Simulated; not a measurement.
# Fe2Ge2Dy, r2SCAN: a self-consistent calculation at fixed positions

Program: an electronic-structure code (development build), plane waves with its own PAW datasets. The cell is a known structure type with other elements put in, at an estimated volume. It was generated, and needn't be a real material.

## Input

Lengths are in Å, energies in eV and positions fractional. Keys for the starting density, mixing and convergence are left out.

```yaml
crystal:
  lattice:
    - [0.0, 4.06901766, 0.0]
    - [4.06901766, 0.0, 0.0]
    - [2.03450832, 2.03450832, -5.2375224]
  atoms:
    - { symbol: Fe, position: [0.75, 0.25, 0.5] }
    - { symbol: Fe, position: [0.25, 0.75, 0.5] }
    - { symbol: Ge, position: [0.372, 0.372, 0.256] }
    - { symbol: Ge, position: [0.628, 0.628, 0.744] }
    - { symbol: Dy, position: [0.0, 0.0, 0.0] }
kpoints:
  mp_grid: { grid: [5, 5, 4], shift: [0.5, 0.5, 0.5] }
magnetization:
  spin_polarized: false
scf:
  occupations: { method: fermi_dirac }
hamiltonian:
  pseudopotentials: { kind: paw }
  xc: r2scan
basis:
  ecutwfc: 500
```

## Result

- Free energy: -28191.9312 eV per cell, -5638.3862 eV per atom (its zero depends on the PAW datasets)
- Energy extrapolated to zero smearing: -28191.7017 eV per cell
- Valence electrons: 80
- k-points at the start of the run: 50 (the crystal's symmetry wasn't imposed)
- Spin: not polarised

Electrons near each atom are the smooth valence density's integral over a sphere (radii in Å: Fe 1.40, Ge 1.40, Dy 1.40). The spheres may overlap, only waves up to 11 Å⁻¹ are summed, and the values aren't ionic charges.

| Atom | Electrons |
|---|---|
| Fe 1 | 15.79 |
| Fe 2 | 15.79 |
| Ge 3 | 13.33 |
| Ge 4 | 13.33 |
| Dy 5 | 17.86 |

Long-wave Fourier components of the smooth valence density, as its integral over the cell times exp(-iG·r), in electrons:

| h k l | d, Å | Re | Im |
|---|---|---|---|
| 0 0 1 | 5.237 | -12.8 | 0.00 |
| 0 1 0 | 3.793 | -0.57 | 0.00 |
| 1 0 0 | 3.793 | -0.57 | 0.00 |
| 0 1 1 | 3.793 | -0.57 | 0.00 |
| 1 0 1 | 3.793 | -0.57 | 0.00 |
| 1 -1 0 | 2.877 | 8.77 | 0.00 |
| 1 1 1 | 2.877 | 8.77 | 0.00 |
| 0 1 -1 | 2.650 | 24.9 | 0.00 |
| 1 0 -1 | 2.650 | 24.9 | 0.00 |
| 0 1 2 | 2.650 | 24.9 | 0.00 |
| 1 0 2 | 2.650 | 24.9 | 0.00 |
| 0 0 2 | 2.619 | 14.4 | 0.00 |
| 1 1 0 | 2.522 | 30.8 | 0.00 |
| 1 -1 1 | 2.522 | 30.8 | 0.00 |

This state isn't known to be the ground state.
